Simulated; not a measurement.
# Sn4Zn4Ba2, PBE: a self-consistent calculation at fixed positions

Program: an electronic-structure code (development build), plane waves with its own PAW datasets. The cell is strained, with displaced atoms. It was generated, and needn't be a real material.

## Input

Lengths are in Å, energies in eV and positions fractional. Keys for the starting density, mixing and convergence are left out.

```yaml
crystal:
  lattice:
    - [4.68527, 0.016696, -0.003095]
    - [0.016696, 4.700754, 0.004097]
    - [-0.007477, 0.009897, 11.401251]
  atoms:
    - { symbol: Sn, position: [0.962838, 0.49097, 0.865697] }
    - { symbol: Sn, position: [0.545284, 0.948093, 0.134937] }
    - { symbol: Zn, position: [0.953172, 0.530515, 0.618886] }
    - { symbol: Zn, position: [0.514635, 0.010475, 0.383245] }
    - { symbol: Ba, position: [0.005577, 0.51363, 0.256497] }
    - { symbol: Ba, position: [0.487104, 0.00016, 0.7633] }
    - { symbol: Sn, position: [0.022018, 0.971058, 0.504714] }
    - { symbol: Sn, position: [0.529188, 0.51658, 0.49834] }
    - { symbol: Zn, position: [0.039688, 0.003252, 0.004066] }
    - { symbol: Zn, position: [0.489064, 0.470383, 0.992263] }
kpoints:
  mp_grid: { grid: [4, 4, 2], shift: [0.0, 0.0, 0.5] }
magnetization:
  spin_polarized: false
scf:
  occupations: { method: fermi_dirac }
  lower_state_search: "off"
hamiltonian:
  pseudopotentials: { kind: paw }
  xc: pbe
basis:
  ecutwfc: 420
```

## Result

- Free energy: -49275.3291 eV per cell, -4927.5329 eV per atom (its zero depends on the PAW datasets)
- Energy extrapolated to zero smearing: -49275.2857 eV per cell
- Valence electrons: 124
- k-points at the start of the run: 16
- Spin: not polarised

Electrons near each atom are the smooth valence density's integral over a sphere (radii in Å: Sn 1.40, Zn 1.40, Ba 1.40). The spheres may overlap, only waves up to 11 Å⁻¹ are summed, and the values aren't ionic charges.

| Atom | Electrons |
|---|---|
| Sn 1 | 12.33 |
| Sn 2 | 12.29 |
| Zn 3 | 11.46 |
| Zn 4 | 11.34 |
| Ba 5 | 7.41 |
| Ba 6 | 7.39 |
| Sn 7 | 12.37 |
| Sn 8 | 12.41 |
| Zn 9 | 11.17 |
| Zn 10 | 11.19 |

Long-wave Fourier components of the smooth valence density, as its integral over the cell times exp(-iG·r), in electrons:

| h k l | d, Å | Re | Im |
|---|---|---|---|
| 0 0 1 | 11.401 | -2.51 | 0.58 |
| 0 0 2 | 5.701 | 29.8 | 1.80 |
| 0 1 0 | 4.701 | -0.31 | 5.71 |
| 1 0 0 | 4.685 | -0.45 | 6.07 |
| 0 1 1 | 4.348 | 2.22 | -21.8 |
| 0 1 -1 | 4.343 | -1.38 | 13.5 |
| 1 0 -1 | 4.336 | 0.09 | -19.6 |
| 1 0 1 | 4.332 | -1.21 | 13.9 |
| 0 0 3 | 3.800 | -5.89 | 1.20 |
| 0 1 2 | 3.630 | 6.49 | -1.60 |
| 0 1 -2 | 3.624 | -5.79 | 1.88 |
| 1 0 -2 | 3.622 | -2.66 | 0.10 |
| 1 0 2 | 3.617 | 1.75 | -4.61 |
| 1 1 0 | 3.330 | -8.38 | -4.54 |

This state isn't known to be the ground state.
